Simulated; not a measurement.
# Cr2O8Nd2, r2SCAN: a self-consistent calculation at fixed positions

Program: an electronic-structure code (development build), plane waves with its own PAW datasets. The cell matches entry 1521239 of the Crystallography Open Database, at 1.028 times its volume per atom.

## Input

Lengths are in Å, energies in eV and positions fractional. Keys for the starting density, mixing and convergence are left out.

```yaml
crystal:
  lattice:
    - [-3.68618716, 3.68618716, 3.22648607]
    - [3.68618716, -3.68618716, 3.22648607]
    - [3.68618716, 3.68618716, -3.22648607]
  atoms:
    - { symbol: Cr, position: [0.625, 0.375, 0.25] }
    - { symbol: Cr, position: [0.375, 0.625, 0.75] }
    - { symbol: O, position: [0.636, 0.21, 0.426] }
    - { symbol: O, position: [0.21, 0.284, 0.574] }
    - { symbol: O, position: [0.284, 0.21, 0.074] }
    - { symbol: O, position: [0.21, 0.636, 0.926] }
    - { symbol: O, position: [0.364, 0.79, 0.574] }
    - { symbol: O, position: [0.79, 0.364, 0.074] }
    - { symbol: O, position: [0.716, 0.79, 0.926] }
    - { symbol: O, position: [0.79, 0.716, 0.426] }
    - { symbol: Nd, position: [0.875, 0.125, 0.75] }
    - { symbol: Nd, position: [0.125, 0.875, 0.25] }
kpoints:
  mp_grid: { grid: [4, 4, 4], shift: [0.0, 0.0, 0.0] }
magnetization:
  spin_polarized: false
scf:
  occupations: { method: fermi_dirac }
  lower_state_search: standard
hamiltonian:
  pseudopotentials: { kind: paw }
  xc: r2scan
basis:
  ecutwfc: 500
```

## Result

- Free energy: -26010.9473 eV per cell, -2167.5789 eV per atom (its zero depends on the PAW datasets)
- Energy extrapolated to zero smearing: -26010.5425 eV per cell
- Valence electrons: 104
- k-points at the start of the run: 36 (the crystal's symmetry wasn't imposed)
- Spin: not polarised

Electrons near each atom are the smooth valence density's integral over a sphere (radii in Å: Cr 1.40, O 0.95, Nd 1.40). The spheres may overlap, only waves up to 11 Å⁻¹ are summed, and the values aren't ionic charges.

| Atom | Electrons |
|---|---|
| Cr 1 | 16.38 |
| Cr 2 | 16.38 |
| O 3 | 5.75 |
| O 4 | 5.75 |
| O 5 | 5.75 |
| O 6 | 5.75 |
| O 7 | 5.75 |
| O 8 | 5.75 |
| O 9 | 5.75 |
| O 10 | 5.75 |
| Nd 11 | 11.42 |
| Nd 12 | 11.42 |

Long-wave Fourier components of the smooth valence density, as its integral over the cell times exp(-iG·r), in electrons:

| h k l | d, Å | Re | Im |
|---|---|---|---|
| 0 1 0 | 4.856 | -6.30 | 0.00 |
| 0 1 -1 | 4.856 | 6.29 | 0.00 |
| 1 0 0 | 4.856 | -6.30 | 0.00 |
| 1 0 -1 | 4.856 | -6.30 | 0.00 |
| 1 -1 1 | 3.686 | -44.7 | 0.00 |
| 1 -1 -1 | 3.686 | 44.7 | 0.00 |
| 2 -1 -1 | 2.936 | -14.1 | 0.00 |
| 0 1 1 | 2.936 | -14.1 | 0.00 |
| 0 1 -2 | 2.936 | 14.1 | 0.00 |
| 1 0 1 | 2.936 | 14.1 | 0.00 |
| 1 0 -2 | 2.936 | 14.1 | 0.00 |
| 1 -2 0 | 2.936 | 14.1 | 0.00 |
| 1 -2 1 | 2.936 | 14.1 | 0.00 |
| 2 -1 0 | 2.936 | 14.1 | 0.00 |

This state isn't known to be the ground state.
